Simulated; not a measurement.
# N6Ca6B2, PBE: a self-consistent calculation at fixed positions

Program: an electronic-structure code (development build), plane waves with its own PAW datasets. The cell is strained, with displaced atoms. It was generated, and needn't be a real material.

## Input

Lengths are in Å, energies in eV and positions fractional. Keys for the starting density, mixing and convergence are left out.

```yaml
crystal:
  lattice:
    - [6.869673, -0.01249, -0.091037]
    - [-0.006245, 3.398173, 0.004042]
    - [3.329503, 0.003109, 7.871842]
  atoms:
    - { symbol: "N", position: [0.33008, 0.039168, 0.330901] }
    - { symbol: "N", position: [0.830242, 0.014068, 0.323112] }
    - { symbol: "N", position: [0.180397, 0.002074, 0.648894] }
    - { symbol: "N", position: [0.664333, 0.018516, 0.690785] }
    - { symbol: Ca, position: [0.13852, 0.48331, 0.267857] }
    - { symbol: Ca, position: [0.61196, 0.509382, 0.283834] }
    - { symbol: Ca, position: [0.375816, 0.562615, 0.73746] }
    - { symbol: Ca, position: [0.858613, 0.481906, 0.736436] }
    - { symbol: "N", position: [0.24435, 0.475275, 0.024864] }
    - { symbol: "N", position: [0.75814, 0.526685, 0.00016] }
    - { symbol: Ca, position: [0.000271, 0.98602, 0.986546] }
    - { symbol: Ca, position: [0.484123, 0.99682, 0.027295] }
    - { symbol: B, position: [0.269523, 0.969705, 0.495338] }
    - { symbol: B, position: [0.755454, 0.961011, 0.499447] }
kpoints:
  mp_grid: { grid: [3, 5, 3], shift: [0.0, 0.0, 0.5] }
magnetization:
  spin_polarized: false
scf:
  occupations: { method: fermi_dirac }
  lower_state_search: "off"
hamiltonian:
  pseudopotentials: { kind: paw }
  xc: pbe
basis:
  ecutwfc: 420
```

## Result

- Free energy: -13528.2005 eV per cell, -966.3000 eV per atom (its zero depends on the PAW datasets)
- Energy extrapolated to zero smearing: -13528.1979 eV per cell
- Valence electrons: 96
- k-points at the start of the run: 23
- Spin: not polarised

Electrons near each atom are the smooth valence density's integral over a sphere (radii in Å: N 1.02, Ca 1.40, B 1.15). The spheres may overlap, only waves up to 11 Å⁻¹ are summed, and the values aren't ionic charges.

| Atom | Electrons |
|---|---|
| N 1 | 5.23 |
| N 2 | 5.02 |
| N 3 | 5.27 |
| N 4 | 4.96 |
| Ca 5 | 9.18 |
| Ca 6 | 8.81 |
| Ca 7 | 8.75 |
| Ca 8 | 8.95 |
| N 9 | 4.95 |
| N 10 | 4.89 |
| Ca 11 | 8.76 |
| Ca 12 | 8.80 |
| B 13 | 4.97 |
| B 14 | 3.66 |

Long-wave Fourier components of the smooth valence density, as the integral over the cell of the density times exp(-iG·r), in electrons:

| h k l | d, Å | Re | Im |
|---|---|---|---|
| 0 0 1 | 7.915 | 8.97 | -1.64 |
| 1 0 0 | 6.362 | -1.82 | -1.48 |
| 1 0 1 | 6.240 | -1.63 | 1.60 |
| 1 0 -1 | 4.239 | 3.70 | -1.27 |
| 1 0 2 | 4.132 | -0.51 | 0.25 |
| 0 0 2 | 3.958 | -10.4 | -0.21 |
| 2 0 1 | 3.434 | -1.55 | 0.75 |
| 0 1 0 | 3.398 | -1.57 | 0.97 |
| 2 0 0 | 3.181 | -7.91 | 1.88 |
| 0 1 1 | 3.125 | -5.06 | 1.10 |
| 2 0 2 | 3.120 | 2.58 | 1.48 |
| 0 1 -1 | 3.120 | 0.17 | 0.44 |
| 1 -1 0 | 3.003 | 0.15 | 0.90 |
| 1 1 0 | 2.992 | 0.03 | -2.61 |

This state isn't known to be the ground state.
